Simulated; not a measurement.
# As3Mg3Ce3, r2SCAN: a self-consistent calculation at fixed positions

Program: an electronic-structure code (development build), plane waves with its own PAW datasets. The cell is a known structure type with other elements put in, at an estimated volume. It was generated, and needn't be a real material.

## Input

Lengths are in Å, energies in eV and positions fractional. Keys for the starting density, mixing and convergence are left out.

```yaml
crystal:
  lattice:
    - [3.795464, 6.573932, 0.0]
    - [-3.795464, 6.573932, 0.0]
    - [0.0, 0.0, 4.586626]
  atoms:
    - { symbol: As, position: [0.0, 0.0, 0.0] }
    - { symbol: As, position: [0.3333, 0.3334, 0.5] }
    - { symbol: As, position: [0.6667, 0.6666, 0.5] }
    - { symbol: Mg, position: [0.7572, 0.2428, 0.5] }
    - { symbol: Mg, position: [0.2428, 0.0, 0.5] }
    - { symbol: Mg, position: [0.0, 0.7572, 0.5] }
    - { symbol: Ce, position: [0.4224, 0.5776, 0.0] }
    - { symbol: Ce, position: [0.5776, 0.0, 0.0] }
    - { symbol: Ce, position: [0.0, 0.4224, 0.0] }
kpoints:
  mp_grid: { grid: [3, 3, 4], shift: [0.0, 0.0, 0.0] }
magnetization:
  spin_polarized: false
scf:
  occupations: { method: fermi_dirac, width: 0.1443 }
  lower_state_search: standard
hamiltonian:
  pseudopotentials: { kind: paw }
  xc: r2scan
basis:
  ecutwfc: 500
```

## Result

- Free energy: -40148.6443 eV per cell, -4460.9605 eV per atom (its zero depends on the PAW datasets)
- Energy extrapolated to zero smearing: -40147.8676 eV per cell
- Valence electrons: 111
- k-points at the start of the run: 12
- Spin: not polarised

Electrons near each atom are the smooth valence density's integral over a sphere (radii in Å: As 1.40, Mg 1.40, Ce 1.40). The spheres may overlap, only waves up to 11 Å⁻¹ are summed, and the values aren't ionic charges.

| Atom | Electrons |
|---|---|
| As 1 | 14.00 |
| As 2 | 14.09 |
| As 3 | 14.09 |
| Mg 4 | 8.87 |
| Mg 5 | 8.87 |
| Mg 6 | 8.87 |
| Ce 7 | 9.29 |
| Ce 8 | 9.29 |
| Ce 9 | 9.29 |

Long-wave Fourier components of the smooth valence density, as its integral over the cell times exp(-iG·r), in electrons:

| h k l | d, Å | Re | Im |
|---|---|---|---|
| 0 1 0 | 6.574 | 2.54 | 0.00 |
| 1 0 0 | 6.574 | 2.56 | 0.00 |
| 1 1 0 | 6.574 | 2.56 | 0.00 |
| 0 0 1 | 4.587 | -14.6 | 0.00 |
| 1 2 0 | 3.796 | 20.0 | -3.56 |
| 1 -1 0 | 3.796 | 20.0 | -3.56 |
| 2 1 0 | 3.796 | 20.0 | 3.56 |
| 0 1 1 | 3.762 | 9.75 | 0.00 |
| 0 1 -1 | 3.762 | 9.75 | 0.00 |
| 1 0 1 | 3.762 | 9.74 | 0.00 |
| 1 0 -1 | 3.762 | 9.74 | 0.00 |
| 1 1 1 | 3.762 | 9.74 | 0.00 |
| 1 1 -1 | 3.762 | 9.74 | 0.00 |
| 0 2 0 | 3.287 | 3.75 | 0.00 |

This state isn't known to be the ground state.
